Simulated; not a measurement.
# Cs2Br2F8, a composed functional: a self-consistent calculation at fixed positions

Program: an electronic-structure code (development build), plane waves with its own PAW datasets. The cell is strained, with displaced atoms. It was generated, and needn't be a real material. It carries a charge of +1 e.

## Input

Lengths are in Å, energies in eV and positions fractional. Keys for the starting density, mixing and convergence are left out.

```yaml
crystal:
  lattice:
    - [0.009318, 6.737813, 0.021978]
    - [5.565657, 0.007559, -0.019227]
    - [2.808883, 3.352846, -6.230044]
  atoms:
    - { symbol: Cs, position: [0.205668, 0.224866, 0.565101] }
    - { symbol: Cs, position: [0.791575, 0.772525, 0.449308] }
    - { symbol: Br, position: [0.495015, 0.993694, 0.988518] }
    - { symbol: Br, position: [0.008045, 0.491213, 0.00211] }
    - { symbol: F, position: [0.342977, 0.837683, 0.319733] }
    - { symbol: F, position: [0.644568, 0.13868, 0.694304] }
    - { symbol: F, position: [0.302302, 0.611068, 0.789972] }
    - { symbol: F, position: [0.921226, 0.583525, 0.790119] }
    - { symbol: F, position: [0.67463, 0.396417, 0.229583] }
    - { symbol: F, position: [0.082526, 0.394675, 0.221949] }
    - { symbol: F, position: [0.772675, 0.007949, 0.983697] }
    - { symbol: F, position: [0.22413, 0.00876, 0.001196] }
kpoints:
  mp_grid: { grid: [3, 4, 3], shift: [0.5, 0.5, 0.5] }
magnetization:
  spin_polarized: false
scf:
  occupations: { method: fermi_dirac, width: 0.137 }
  lower_state_search: "off"
hamiltonian:
  pseudopotentials: { kind: paw }
  xc: { exchange: r2scan, correlation: pbe }
total_charge: 1
basis:
  ecutwfc: 500
```

## Result

- Free energy: -23432.3519 eV per cell, -1952.6960 eV per atom (its zero depends on the PAW datasets)
- Energy extrapolated to zero smearing: -23432.2117 eV per cell
- Valence electrons: 87
- k-points at the start of the run: 18
- Spin: not polarised

Electrons near each atom are the smooth valence density's integral over a sphere (radii in Å: Cs 1.40, Br 1.40, F 0.96). The spheres may overlap, only waves up to 11 Å⁻¹ are summed, and the values aren't ionic charges.

| Atom | Electrons |
|---|---|
| Cs 1 | 6.68 |
| Cs 2 | 6.67 |
| Br 3 | 6.76 |
| Br 4 | 6.65 |
| F 5 | 6.63 |
| F 6 | 6.70 |
| F 7 | 6.69 |
| F 8 | 6.71 |
| F 9 | 6.63 |
| F 10 | 6.71 |
| F 11 | 6.70 |
| F 12 | 6.73 |

Long-wave Fourier components of the smooth valence density, as the integral over the cell of the density times exp(-iG·r), in electrons:

| h k l | d, Å | Re | Im |
|---|---|---|---|
| 0 0 1 | 6.231 | 11.5 | 1.30 |
| 1 0 0 | 5.943 | 4.13 | -1.15 |
| 1 0 1 | 5.911 | 2.76 | -0.28 |
| 0 1 1 | 5.095 | 2.98 | 0.91 |
| 0 1 0 | 5.069 | 1.37 | -0.66 |
| 1 1 1 | 4.297 | -16.6 | -1.74 |
| 1 -1 0 | 4.285 | -17.5 | 1.10 |
| 1 -1 -1 | 3.546 | -7.41 | 2.37 |
| 1 0 -1 | 3.546 | 5.42 | -0.74 |
| 1 1 2 | 3.539 | -9.58 | 0.88 |
| 1 1 0 | 3.535 | -9.52 | -0.27 |
| 1 0 2 | 3.526 | 5.20 | -0.43 |
| 1 -1 1 | 3.515 | -11.0 | -1.08 |
| 2 0 1 | 3.369 | -4.13 | -0.75 |

This state isn't known to be the ground state.
